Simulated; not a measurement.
# CaCuO2, a composed functional: a self-consistent calculation at fixed positions

Program: an electronic-structure code (development build), plane waves with its own PAW datasets. The cell is strained, with displaced atoms. It was generated, and needn't be a real material.

## Input

Lengths are in Å, energies in eV and positions fractional. Keys for the starting density, mixing and convergence are left out.

```yaml
crystal:
  lattice:
    - [3.855105, -0.010213, 0.032401]
    - [-0.010213, 3.872352, 0.054885]
    - [0.026697, 0.045223, 3.215586]
  atoms:
    - { symbol: Ca, position: [0.486821, 0.493116, 0.506519], spin: 0.0 }
    - { symbol: Cu, position: [0.006988, 0.988147, 0.992479], spin: 1.0 }
    - { symbol: O, position: [0.994203, 0.499798, 0.004649], spin: 0.0 }
    - { symbol: O, position: [0.498292, 0.000606, 0.996132], spin: 0.0 }
kpoints:
  mp_grid: { grid: [3, 3, 3], shift: [0, 0, 0] }
magnetization:
  spin_polarized: true
scf:
  occupations: { method: fermi_dirac }
hamiltonian:
  pseudopotentials: { kind: paw }
  xc:
    exchange: hjs_pbesol
    correlation: pbesol
    exx: { coeff: 0.207, omega: 0.225 }
basis:
  ecutwfc: 420
```

## Result

The hybrid ran on the mesh above. Its free energy and density were then corrected to a 5×5×6 mesh, by adding the change that a PBEsol run showed between the two meshes.

- Free energy: -9523.2409 eV per cell, -2380.8102 eV per atom (its zero depends on the PAW datasets)
- Valence electrons: 41
- k-points at the start of the run: 14
- Spin: collinear
- Total spin moment of the cell: about 0.1 μB

Electrons near each atom are the smooth valence density's integral over a sphere (radii in Å: Ca 1.40, Cu 1.40, O 0.95). The spheres may overlap, only waves up to 11 Å⁻¹ are summed, and the values aren't ionic charges. The spin moments are the program's own, from other spheres that don't overlap.

| Atom | Electrons | Spin moment, μB |
|---|---|---|
| Ca 1 | 8.54 | 0.00 |
| Cu 2 | 19.24 | 0.10 |
| O 3 | 5.69 | 0.01 |
| O 4 | 5.69 | 0.00 |

Long-wave Fourier components of the smooth valence density, as its integral over the cell times exp(-iG·r), in electrons:

| h k l | d, Å | Re | Im |
|---|---|---|---|
| 0 1 0 | 3.871 | 9.05 | 0.86 |
| 1 0 0 | 3.855 | 9.10 | -1.13 |
| 0 0 1 | 3.214 | 18.4 | 0.93 |
| 1 -1 0 | 2.739 | 10.5 | -1.65 |
| 1 1 0 | 2.724 | 10.5 | 0.89 |
| 0 1 1 | 2.508 | 17.9 | 1.81 |
| 1 0 1 | 2.489 | 17.9 | 0.13 |
| 1 0 -1 | 2.449 | 17.6 | -0.32 |
| 0 1 -1 | 2.439 | 17.6 | 0.52 |
| 1 1 1 | 2.111 | 1.54 | 0.47 |
| 1 -1 -1 | 2.093 | 1.47 | -2.43 |
| 1 -1 1 | 2.077 | 1.63 | -0.98 |
| 1 1 -1 | 2.046 | 1.80 | -0.96 |
| 0 2 0 | 1.936 | 20.1 | 1.93 |

This state isn't known to be the ground state.
